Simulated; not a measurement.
# W2C2, r2SCAN: a self-consistent calculation at fixed positions

Program: an electronic-structure code (development build), plane waves with its own PAW datasets. The cell is a crystal's, with a point defect. It was generated, and needn't be a real material.

## Input

Lengths are in Å, energies in eV and positions fractional. Keys for the starting density, mixing and convergence are left out.

```yaml
crystal:
  lattice:
    - [1.433812, 2.447565, 0.006389]
    - [-1.414919, 2.443859, 2.85766]
    - [1.416117, -2.430147, 2.846109]
  atoms:
    - { symbol: W, position: [0.993111, 0.002371, 0.98796] }
    - { symbol: W, position: [0.032547, 0.481089, 0.552111] }
    - { symbol: C, position: [0.739158, 0.04166, 0.491431] }
    - { symbol: C, position: [0.753603, 0.575719, 0.957993] }
kpoints:
  mp_grid: { grid: [7, 5, 5], shift: [0.5, 0.0, 0.5] }
magnetization:
  spin_polarized: false
scf:
  occupations: { method: gaussian, width: 0.0106 }
  lower_state_search: "off"
hamiltonian:
  pseudopotentials: { kind: paw }
  xc: r2scan
basis:
  ecutwfc: 500
```

## Result

- Free energy: -21296.6556 eV per cell, -5324.1639 eV per atom (its zero depends on the PAW datasets)
- Energy extrapolated to zero smearing: -21296.6556 eV per cell
- Valence electrons: 36
- k-points at the start of the run: 88
- Spin: not polarised

Electrons near each atom are the smooth valence density's integral over a sphere (radii in Å: W 1.40, C 1.06). The spheres may overlap, only waves up to 11 Å⁻¹ are summed, and the values aren't ionic charges.

| Atom | Electrons |
|---|---|
| W 1 | 13.42 |
| W 2 | 13.28 |
| C 3 | 4.33 |
| C 4 | 4.25 |

Long-wave Fourier components of the smooth valence density, as its integral over the cell times exp(-iG·r), in electrons:

| h k l | d, Å | Re | Im |
|---|---|---|---|
| 0 1 0 | 3.724 | 0.27 | -0.66 |
| 0 0 1 | 3.716 | 0.34 | 4.25 |
| 0 1 1 | 2.852 | 9.29 | -0.02 |
| 1 1 0 | 2.544 | -0.56 | 0.92 |
| 1 0 -1 | 2.535 | 0.63 | -1.03 |
| 1 0 0 | 2.469 | 11.2 | 2.81 |
| 0 1 -1 | 2.453 | 7.48 | 3.63 |
| 1 1 -1 | 2.442 | 9.24 | -1.99 |
| 1 1 1 | 1.869 | 5.96 | -3.11 |
| 1 -1 -1 | 1.864 | 7.18 | -2.13 |
| 0 2 0 | 1.862 | 8.06 | -0.71 |
| 1 2 0 | 1.859 | 7.96 | 1.70 |
| 0 0 2 | 1.858 | 7.78 | -0.90 |
| 1 0 -2 | 1.851 | 6.73 | 2.98 |

This state isn't known to be the ground state.
